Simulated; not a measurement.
# O8Li2Fe2P2, r2SCAN: a self-consistent calculation at fixed positions

Program: an electronic-structure code (development build), plane waves with its own PAW datasets. The cell matches entry 7222395 of the Crystallography Open Database, at 1.031 times its volume per atom.

## Input

Lengths are in Å, energies in eV and positions fractional. Keys for the starting density, mixing and convergence are left out.

```yaml
crystal:
  lattice:
    - [2.78974481, 4.17047402, 0.0]
    - [2.78974481, -4.17047402, 0.0]
    - [0.0, 0.0, -6.22128751]
  atoms:
    - { symbol: O, position: [0.695, 0.761, 0.75] }
    - { symbol: O, position: [0.305, 0.239, 0.25] }
    - { symbol: O, position: [0.761, 0.695, 0.25] }
    - { symbol: O, position: [0.239, 0.305, 0.75] }
    - { symbol: Li, position: [0.676, 0.324, 0.75] }
    - { symbol: Li, position: [0.324, 0.676, 0.25] }
    - { symbol: Fe, position: [0.0, 0.0, 0.0] }
    - { symbol: Fe, position: [0.0, 0.0, 0.5] }
    - { symbol: P, position: [0.3504, 0.6496, 0.75] }
    - { symbol: P, position: [0.6496, 0.3504, 0.25] }
    - { symbol: O, position: [0.247, 0.753, 0.957] }
    - { symbol: O, position: [0.753, 0.247, 0.457] }
    - { symbol: O, position: [0.753, 0.247, 0.043] }
    - { symbol: O, position: [0.247, 0.753, 0.543] }
kpoints:
  mp_grid: { grid: [4, 4, 3], shift: [0.0, 0.0, 0.0] }
magnetization:
  spin_polarized: false
scf:
  occupations: { method: gaussian, width: 0.1632 }
  lower_state_search: "off"
hamiltonian:
  pseudopotentials: { kind: paw }
  xc: r2scan
basis:
  ecutwfc: 500
```

## Result

- Free energy: -15455.2494 eV per cell, -1103.9464 eV per atom (its zero depends on the PAW datasets)
- Energy extrapolated to zero smearing: -15455.2494 eV per cell
- Valence electrons: 96
- k-points at the start of the run: 14
- Spin: not polarised

Electrons near each atom are the smooth valence density's integral over a sphere (radii in Å: O 0.95, Li 1.40, Fe 1.40, P 1.39). The spheres may overlap, only waves up to 11 Å⁻¹ are summed, and the values aren't ionic charges.

| Atom | Electrons |
|---|---|
| O 1 | 5.86 |
| O 2 | 5.86 |
| O 3 | 5.86 |
| O 4 | 5.86 |
| Li 5 | 3.31 |
| Li 6 | 3.31 |
| Fe 7 | 15.38 |
| Fe 8 | 15.38 |
| P 9 | 9.03 |
| P 10 | 9.03 |
| O 11 | 5.92 |
| O 12 | 5.92 |
| O 13 | 5.92 |
| O 14 | 5.92 |

Long-wave Fourier components of the smooth valence density, as its integral over the cell times exp(-iG·r), in electrons:

| h k l | d, Å | Re | Im |
|---|---|---|---|
| 0 1 0 | 4.638 | 19.1 | 0.00 |
| 1 0 0 | 4.638 | 19.1 | 0.00 |
| 1 -1 0 | 4.170 | 20.1 | 0.00 |
| 0 1 1 | 3.718 | -5.84 | 0.00 |
| 0 1 -1 | 3.718 | 5.84 | 0.00 |
| 1 0 1 | 3.718 | 5.84 | 0.00 |
| 1 0 -1 | 3.718 | -5.84 | 0.00 |
| 1 -1 1 | 3.464 | -8.10 | 0.00 |
| 1 -1 -1 | 3.464 | 8.10 | 0.00 |
| 0 0 2 | 3.111 | 13.8 | 0.00 |
| 1 1 0 | 2.790 | 28.5 | 0.00 |
| 0 1 2 | 2.583 | 26.0 | 0.00 |
| 0 1 -2 | 2.583 | 26.0 | 0.00 |
| 1 0 2 | 2.583 | 26.0 | 0.00 |

This state isn't known to be the ground state.
